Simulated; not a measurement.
# Y4Pt4Pb2, r2SCAN: a self-consistent calculation at fixed positions

Program: an electronic-structure code (development build), plane waves with its own PAW datasets. The cell is a known structure type with other elements put in, then strained and with its atoms displaced. It was generated, and needn't be a real material.

## Input

Lengths are in Å, energies in eV and positions fractional. Keys for the starting density, mixing and convergence are left out.

```yaml
crystal:
  lattice:
    - [7.572088, -0.062547, -0.058714]
    - [-0.062547, 7.882106, 0.218295]
    - [-0.02795, 0.103915, 3.7098]
  atoms:
    - { symbol: "Y", position: [0.204703, 0.658718, 0.493045] }
    - { symbol: "Y", position: [0.287536, 0.210074, 0.471192] }
    - { symbol: "Y", position: [0.810923, 0.3342, 0.504034] }
    - { symbol: "Y", position: [0.674587, 0.82983, 0.492456] }
    - { symbol: Pt, position: [0.381744, 0.919472, 0.005756] }
    - { symbol: Pt, position: [0.127749, 0.355579, 0.967532] }
    - { symbol: Pt, position: [0.619699, 0.113154, 0.953617] }
    - { symbol: Pt, position: [0.874612, 0.624252, 0.978039] }
    - { symbol: Pb, position: [0.004447, 0.013101, 0.975082] }
    - { symbol: Pb, position: [0.507246, 0.486839, 0.063647] }
kpoints:
  mp_grid: { grid: [3, 3, 5], shift: [0.0, 0.0, 0.0] }
magnetization:
  spin_polarized: false
scf:
  occupations: { method: fermi_dirac }
  lower_state_search: "off"
hamiltonian:
  pseudopotentials: { kind: paw }
  xc: r2scan
basis:
  ecutwfc: 500
```

## Result

- Free energy: -89436.5926 eV per cell, -8943.6593 eV per atom (its zero depends on the PAW datasets)
- Energy extrapolated to zero smearing: -89436.4897 eV per cell
- Valence electrons: 144
- k-points at the start of the run: 23
- Spin: not polarised

Electrons near each atom are the smooth valence density's integral over a sphere (radii in Å: Y 1.40, Pt 1.40, Pb 1.40). The spheres may overlap, only waves up to 11 Å⁻¹ are summed, and the values aren't ionic charges.

| Atom | Electrons |
|---|---|
| Y 1 | 8.81 |
| Y 2 | 9.22 |
| Y 3 | 8.93 |
| Y 4 | 8.89 |
| Pt 5 | 17.25 |
| Pt 6 | 17.34 |
| Pt 7 | 17.28 |
| Pt 8 | 17.07 |
| Pb 9 | 12.14 |
| Pb 10 | 12.21 |

Long-wave Fourier components of the smooth valence density, as its integral over the cell times exp(-iG·r), in electrons:

| h k l | d, Å | Re | Im |
|---|---|---|---|
| 0 1 0 | 7.872 | 2.04 | -7.41 |
| 1 0 0 | 7.571 | -1.46 | -0.92 |
| 1 -1 0 | 5.500 | -9.90 | 0.22 |
| 1 1 0 | 5.415 | -20.8 | -2.03 |
| 0 2 0 | 3.936 | 8.87 | -0.07 |
| 2 0 0 | 3.785 | -0.28 | -2.64 |
| 0 0 1 | 3.705 | 42.3 | 3.94 |
| 1 -2 0 | 3.515 | -22.3 | 4.49 |
| 1 2 0 | 3.470 | 7.79 | -2.09 |
| 2 -1 0 | 3.432 | 22.7 | -2.08 |
| 0 1 1 | 3.426 | 8.72 | 0.60 |
| 2 1 0 | 3.391 | -15.2 | -0.90 |
| 1 0 -1 | 3.347 | 3.20 | -5.18 |
| 1 0 1 | 3.309 | -2.96 | 5.98 |

This state isn't known to be the ground state.
